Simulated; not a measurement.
# NbRu3, PBE0: a self-consistent calculation at fixed positions

Program: an electronic-structure code (development build), plane waves with its own PAW datasets. The cell matches entry 2310239 of the Crystallography Open Database, at 0.980 times its volume per atom.

## Input

Lengths are in Å, energies in eV and positions fractional. Keys for the starting density, mixing and convergence are left out.

```yaml
crystal:
  lattice:
    - [3.853429, 0.0, 0.0]
    - [0.0, 3.853429, 0.0]
    - [0.0, 0.0, 3.853429]
  atoms:
    - { symbol: Nb, position: [0.0, 0.0, 0.0] }
    - { symbol: Ru, position: [0.0, 0.5, 0.5] }
    - { symbol: Ru, position: [0.5, 0.0, 0.5] }
    - { symbol: Ru, position: [0.5, 0.5, 0.0] }
kpoints:
  mp_grid: { grid: [3, 3, 3], shift: [0, 0, 0] }
magnetization:
  spin_polarized: false
scf:
  occupations: { method: fermi_dirac }
hamiltonian:
  pseudopotentials: { kind: paw }
  xc: pbe0
basis:
  ecutwfc: 420
```

## Result

The hybrid ran on the mesh above. Its free energy and density were then corrected to a 5×5×5 mesh, by adding the change that a PBE run showed between the two meshes.

- Free energy: -22194.0056 eV per cell, -5548.5014 eV per atom (its zero depends on the PAW datasets)
- Valence electrons: 61
- k-points at the start of the run: 4
- Spin: not polarised

Electrons near each atom are the smooth valence density's integral over a sphere (radii in Å: Nb 1.40, Ru 1.40). The spheres may overlap, only waves up to 11 Å⁻¹ are summed, and the values aren't ionic charges.

| Atom | Electrons |
|---|---|
| Nb 1 | 11.56 |
| Ru 2 | 15.44 |
| Ru 3 | 15.44 |
| Ru 4 | 15.44 |

Long-wave Fourier components of the smooth valence density, as its integral over the cell times exp(-iG·r), in electrons:

| h k l | d, Å | Re | Im |
|---|---|---|---|
| 0 0 1 | 3.853 | -3.12 | 0.00 |
| 0 1 0 | 3.853 | -3.12 | 0.00 |
| 1 0 0 | 3.853 | -3.12 | 0.00 |
| 0 1 1 | 2.725 | -2.79 | 0.00 |
| 0 1 -1 | 2.725 | -2.79 | 0.00 |
| 1 0 1 | 2.725 | -2.79 | 0.00 |
| 1 0 -1 | 2.725 | -2.79 | 0.00 |
| 1 1 0 | 2.725 | -2.79 | 0.00 |
| 1 -1 0 | 2.725 | -2.79 | 0.00 |
| 1 1 1 | 2.225 | 24.7 | 0.00 |
| 1 1 -1 | 2.225 | 24.7 | 0.00 |
| 1 -1 1 | 2.225 | 24.7 | 0.00 |
| 1 -1 -1 | 2.225 | 24.7 | 0.00 |
| 0 0 2 | 1.927 | 19.4 | 0.00 |

This state isn't known to be the ground state.
